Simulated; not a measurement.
# K2YCl6Ca, a composed functional: a self-consistent calculation at fixed positions

Program: an electronic-structure code (development build), plane waves with its own PAW datasets. The cell is a known structure type with other elements put in, at an estimated volume. It was generated, and needn't be a real material.

## Input

Lengths are in Å, energies in eV and positions fractional. Keys for the starting density, mixing and convergence are left out.

```yaml
crystal:
  lattice:
    - [0.0, 5.27991, 5.27991]
    - [5.27991, 0.0, 5.27991]
    - [5.27991, 5.27991, 0.0]
  atoms:
    - { symbol: K, position: [0.25, 0.25, 0.25] }
    - { symbol: K, position: [0.75, 0.75, 0.75] }
    - { symbol: "Y", position: [0.0, 0.0, 0.0] }
    - { symbol: Cl, position: [0.7561, 0.2439, 0.2439] }
    - { symbol: Cl, position: [0.2439, 0.7561, 0.2439] }
    - { symbol: Cl, position: [0.2439, 0.7561, 0.7561] }
    - { symbol: Cl, position: [0.7561, 0.2439, 0.7561] }
    - { symbol: Cl, position: [0.2439, 0.2439, 0.7561] }
    - { symbol: Cl, position: [0.7561, 0.7561, 0.2439] }
    - { symbol: Ca, position: [0.5, 0.5, 0.5] }
kpoints:
  mp_grid: { grid: [2, 2, 2], shift: [0, 0, 0] }
magnetization:
  spin_polarized: false
scf:
  occupations: { method: fermi_dirac }
hamiltonian:
  pseudopotentials: { kind: paw }
  xc: { exchange: pbe, correlation: pbe, exx: { coeff: 0.072 } }
basis:
  ecutwfc: 420
```

## Result

The hybrid ran on the mesh above. Its free energy and density were then corrected to a 3×3×3 mesh, by adding the change that a PBE run showed between the two meshes.

- Free energy: -15241.3665 eV per cell, -1524.1366 eV per atom (its zero depends on the PAW datasets)
- Valence electrons: 81
- k-points at the start of the run: 3
- Spin: not polarised

Electrons near each atom are the smooth valence density's integral over a sphere (radii in Å: K 1.40, Y 1.40, Cl 1.28, Ca 1.40). The spheres may overlap, only waves up to 11 Å⁻¹ are summed, and the values aren't ionic charges.

| Atom | Electrons |
|---|---|
| K 1 | 7.77 |
| K 2 | 7.77 |
| Y 3 | 9.05 |
| Cl 4 | 6.28 |
| Cl 5 | 6.28 |
| Cl 6 | 6.28 |
| Cl 7 | 6.28 |
| Cl 8 | 6.28 |
| Cl 9 | 6.28 |
| Ca 10 | 8.51 |

Long-wave Fourier components of the smooth valence density, as its integral over the cell times exp(-iG·r), in electrons:

| h k l | d, Å | Re | Im |
|---|---|---|---|
| 0 0 1 | 6.097 | 1.89 | 0.00 |
| 0 1 0 | 6.097 | 1.89 | 0.00 |
| 1 0 0 | 6.097 | 1.89 | 0.00 |
| 1 1 1 | 6.097 | 1.89 | 0.00 |
| 0 1 1 | 5.280 | 13.4 | 0.00 |
| 1 0 1 | 5.280 | 13.4 | 0.00 |
| 1 1 0 | 5.280 | 13.4 | 0.00 |
| 1 2 1 | 3.733 | 15.8 | 0.00 |
| 2 1 1 | 3.733 | 15.8 | 0.00 |
| 0 1 -1 | 3.733 | 15.8 | 0.00 |
| 1 0 -1 | 3.733 | 15.8 | 0.00 |
| 1 1 2 | 3.733 | 15.8 | 0.00 |
| 1 -1 0 | 3.733 | 15.8 | 0.00 |
| 0 2 1 | 3.184 | -0.56 | 0.00 |

This state isn't known to be the ground state.
